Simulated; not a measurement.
# Zr2Cl6, a composed functional: a self-consistent calculation at fixed positions

Program: an electronic-structure code (development build), plane waves with its own PAW datasets. The cell is a known structure type with other elements put in, then strained and with its atoms displaced. It was generated, and needn't be a real material.

## Input

Lengths are in Å, energies in eV and positions fractional. Keys for the starting density, mixing and convergence are left out.

```yaml
crystal:
  lattice:
    - [3.35085, 5.832805, -0.001312]
    - [3.361568, -5.839014, 0.010393]
    - [2.210917, 0.003832, -5.871349]
  atoms:
    - { symbol: Zr, position: [0.163321, 0.858856, 0.990024] }
    - { symbol: Zr, position: [0.835866, 0.15673, 0.001929] }
    - { symbol: Cl, position: [0.234581, 0.231873, 0.738053] }
    - { symbol: Cl, position: [0.799208, 0.816523, 0.240994] }
    - { symbol: Cl, position: [0.419473, 0.056821, 0.254945] }
    - { symbol: Cl, position: [0.96341, 0.608662, 0.75105] }
    - { symbol: Cl, position: [0.570551, 0.916464, 0.757765] }
    - { symbol: Cl, position: [0.090035, 0.450021, 0.224787] }
kpoints:
  mp_grid: { grid: [3, 3, 3], shift: [0.0, 0.5, 0.5] }
magnetization:
  spin_polarized: false
scf:
  occupations: { method: fermi_dirac, width: 0.0228 }
  lower_state_search: "off"
hamiltonian:
  pseudopotentials: { kind: paw }
  xc: { exchange: r2scan, correlation: pbesol }
basis:
  ecutwfc: 500
```

## Result

- Free energy: -14938.6147 eV per cell, -1867.3268 eV per atom (its zero depends on the PAW datasets)
- Energy extrapolated to zero smearing: -14938.6096 eV per cell
- Valence electrons: 66
- k-points at the start of the run: 14
- Spin: not polarised

Electrons near each atom are the smooth valence density's integral over a sphere (radii in Å: Zr 1.40, Cl 1.28). The spheres may overlap, only waves up to 11 Å⁻¹ are summed, and the values aren't ionic charges.

| Atom | Electrons |
|---|---|
| Zr 1 | 9.87 |
| Zr 2 | 9.83 |
| Cl 3 | 6.29 |
| Cl 4 | 6.36 |
| Cl 5 | 6.26 |
| Cl 6 | 6.28 |
| Cl 7 | 6.25 |
| Cl 8 | 6.26 |

Long-wave Fourier components of the smooth valence density, as the integral over the cell of the density times exp(-iG·r), in electrons:

| h k l | d, Å | Re | Im |
|---|---|---|---|
| 0 0 1 | 5.874 | 19.8 | 0.55 |
| 1 -1 0 | 5.836 | -9.92 | 0.45 |
| 0 1 0 | 5.539 | 14.3 | 1.73 |
| 1 0 0 | 5.528 | 12.0 | -2.35 |
| 0 1 1 | 4.845 | 9.57 | -0.62 |
| 1 0 1 | 4.844 | 11.6 | 0.18 |
| 1 -1 1 | 4.144 | -5.48 | 1.07 |
| 1 -1 -1 | 4.136 | -7.52 | 0.18 |
| 0 1 -1 | 3.524 | 7.45 | 0.77 |
| 1 0 -1 | 3.518 | 5.95 | 0.56 |
| 1 -2 0 | 3.312 | -10.2 | -0.18 |
| 2 -1 0 | 3.304 | -12.3 | -0.44 |
| 1 1 1 | 3.293 | 14.8 | -0.56 |
| 1 1 0 | 3.143 | -8.62 | 2.89 |

This state isn't known to be the ground state.
